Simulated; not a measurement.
# CoN2I2, a composed functional: a self-consistent calculation at fixed positions

Program: an electronic-structure code (development build), plane waves with its own PAW datasets. The cell is a known structure type with other elements put in, at an estimated volume. It was generated, and needn't be a real material.

## Input

Lengths are in Å, energies in eV and positions fractional. Keys for the starting density, mixing and convergence are left out.

```yaml
crystal:
  lattice:
    - [4.39794692, 4.39794692, 0.0]
    - [4.39794692, -4.39794692, 0.0]
    - [0.0, 0.0, -4.24877668]
  atoms:
    - { symbol: Co, position: [0.0, 0.0, 0.0], spin: 3.0 }
    - { symbol: "N", position: [0.25, 0.75, 0.0], spin: 0.0 }
    - { symbol: "N", position: [0.75, 0.25, 0.0], spin: 0.0 }
    - { symbol: I, position: [0.233, 0.233, 0.5], spin: 0.0 }
    - { symbol: I, position: [0.767, 0.767, 0.5], spin: 0.0 }
kpoints:
  mp_grid: { grid: [3, 3, 4], shift: [0, 0, 0] }
magnetization:
  spin_polarized: true
scf:
  occupations: { method: fermi_dirac, width: 0.0679 }
hamiltonian:
  pseudopotentials: { kind: paw }
  xc: { preset: r2scan0, exx: 0.063 }
basis:
  ecutwfc: 500
```

## Result

- Free energy: -20948.1239 eV per cell, -4189.6248 eV per atom (its zero depends on the PAW datasets)
- Energy extrapolated to zero smearing: -20948.1237 eV per cell
- Valence electrons: 61
- k-points at the start of the run: 12
- Spin: collinear
- Total spin moment of the cell: about -3.0 μB

Electrons near each atom are the smooth valence density's integral over a sphere (radii in Å: Co 1.39, N 1.02, I 1.40). The spheres may overlap, only waves up to 11 Å⁻¹ are summed, and the values aren't ionic charges. The spin moments are the program's own, from other spheres that don't overlap.

| Atom | Electrons | Spin moment, μB |
|---|---|---|
| Co 1 | 15.84 | 2.35 |
| N 2 | 4.11 | -2.17 |
| N 3 | 4.11 | -2.17 |
| I 4 | 15.02 | -0.08 |
| I 5 | 15.02 | -0.08 |

Long-wave Fourier components of the smooth valence density, as its integral over the cell times exp(-iG·r), in electrons:

| h k l | d, Å | Re | Im |
|---|---|---|---|
| 0 1 0 | 6.220 | 18.6 | 0.00 |
| 1 0 0 | 6.220 | 18.6 | 0.00 |
| 1 1 0 | 4.398 | -3.24 | 0.00 |
| 1 -1 0 | 4.398 | 32.3 | 0.00 |
| 0 0 1 | 4.249 | -3.73 | 0.00 |
| 0 1 1 | 3.508 | 10.8 | 0.00 |
| 0 1 -1 | 3.508 | 10.8 | 0.00 |
| 1 0 1 | 3.508 | 10.8 | 0.00 |
| 1 0 -1 | 3.508 | 10.8 | 0.00 |
| 0 2 0 | 3.110 | -14.1 | 0.00 |
| 2 0 0 | 3.110 | -14.1 | 0.00 |
| 1 1 1 | 3.056 | 38.9 | 0.00 |
| 1 1 -1 | 3.056 | 38.9 | 0.00 |
| 1 -1 1 | 3.056 | -14.4 | 0.00 |

This state isn't known to be the ground state. A hybrid can settle in a wrong state on a partly filled d or f shell, so these values are doubtful.
